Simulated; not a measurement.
# Ir4Se8, LDA: a self-consistent calculation at fixed positions

Program: an electronic-structure code (development build), plane waves with its own PAW datasets. The cell is a known structure type with other elements put in, at an estimated volume. It was generated, and needn't be a real material.

## Input

Lengths are in Å, energies in eV and positions fractional. Keys for the starting density, mixing and convergence are left out.

```yaml
crystal:
  lattice:
    - [6.02496199, 0.0, 0.0]
    - [0.0, 6.02496199, 0.0]
    - [0.0, 0.0, 6.02496199]
  atoms:
    - { symbol: Ir, position: [0.0, 0.0, 0.0] }
    - { symbol: Ir, position: [0.5, 0.0, 0.5] }
    - { symbol: Ir, position: [0.5, 0.5, 0.0] }
    - { symbol: Ir, position: [0.0, 0.5, 0.5] }
    - { symbol: Se, position: [0.625, 0.625, 0.625] }
    - { symbol: Se, position: [0.875, 0.375, 0.125] }
    - { symbol: Se, position: [0.125, 0.875, 0.375] }
    - { symbol: Se, position: [0.375, 0.125, 0.875] }
    - { symbol: Se, position: [0.375, 0.375, 0.375] }
    - { symbol: Se, position: [0.125, 0.625, 0.875] }
    - { symbol: Se, position: [0.875, 0.125, 0.625] }
    - { symbol: Se, position: [0.625, 0.875, 0.125] }
kpoints:
  mp_grid: { grid: [3, 3, 3], shift: [0.0, 0.0, 0.0] }
magnetization:
  spin_polarized: false
scf:
  occupations: { method: fermi_dirac, width: 0.0614 }
  lower_state_search: "off"
hamiltonian:
  pseudopotentials: { kind: paw }
  xc: lda
basis:
  ecutwfc: 420
```

## Result

- Free energy: -89723.3288 eV per cell, -7476.9441 eV per atom (its zero depends on the PAW datasets)
- Energy extrapolated to zero smearing: -89723.2845 eV per cell
- Valence electrons: 196
- k-points at the start of the run: 4
- Spin: not polarised

Electrons near each atom are the smooth valence density's integral over a sphere (radii in Å: Ir 1.40, Se 1.40). The spheres may overlap, only waves up to 11 Å⁻¹ are summed, and the values aren't ionic charges.

| Atom | Electrons |
|---|---|
| Ir 1 | 16.18 |
| Ir 2 | 16.18 |
| Ir 3 | 16.18 |
| Ir 4 | 16.18 |
| Se 5 | 15.21 |
| Se 6 | 15.21 |
| Se 7 | 15.21 |
| Se 8 | 15.21 |
| Se 9 | 15.21 |
| Se 10 | 15.21 |
| Se 11 | 15.21 |
| Se 12 | 15.21 |

Long-wave Fourier components of the smooth valence density, as its integral over the cell times exp(-iG·r), in electrons:

| h k l | d, Å | Re | Im |
|---|---|---|---|
| 1 1 1 | 3.478 | 11.9 | 0.00 |
| 1 1 -1 | 3.478 | 11.9 | 0.00 |
| 1 -1 1 | 3.478 | 11.9 | 0.00 |
| 1 -1 -1 | 3.478 | 11.9 | 0.00 |
| 0 0 2 | 3.013 | 39.9 | 0.00 |
| 0 2 0 | 3.013 | 39.9 | 0.00 |
| 2 0 0 | 3.013 | 39.9 | 0.00 |
| 0 2 1 | 2.694 | 56.8 | 0.00 |
| 0 2 -1 | 2.694 | -56.8 | 0.00 |
| 1 0 2 | 2.694 | 56.8 | 0.00 |
| 1 0 -2 | 2.694 | -56.8 | 0.00 |
| 2 1 0 | 2.694 | 56.8 | 0.00 |
| 2 -1 0 | 2.694 | -56.8 | 0.00 |
| 1 1 2 | 2.460 | -37.5 | 0.00 |

This state isn't known to be the ground state.
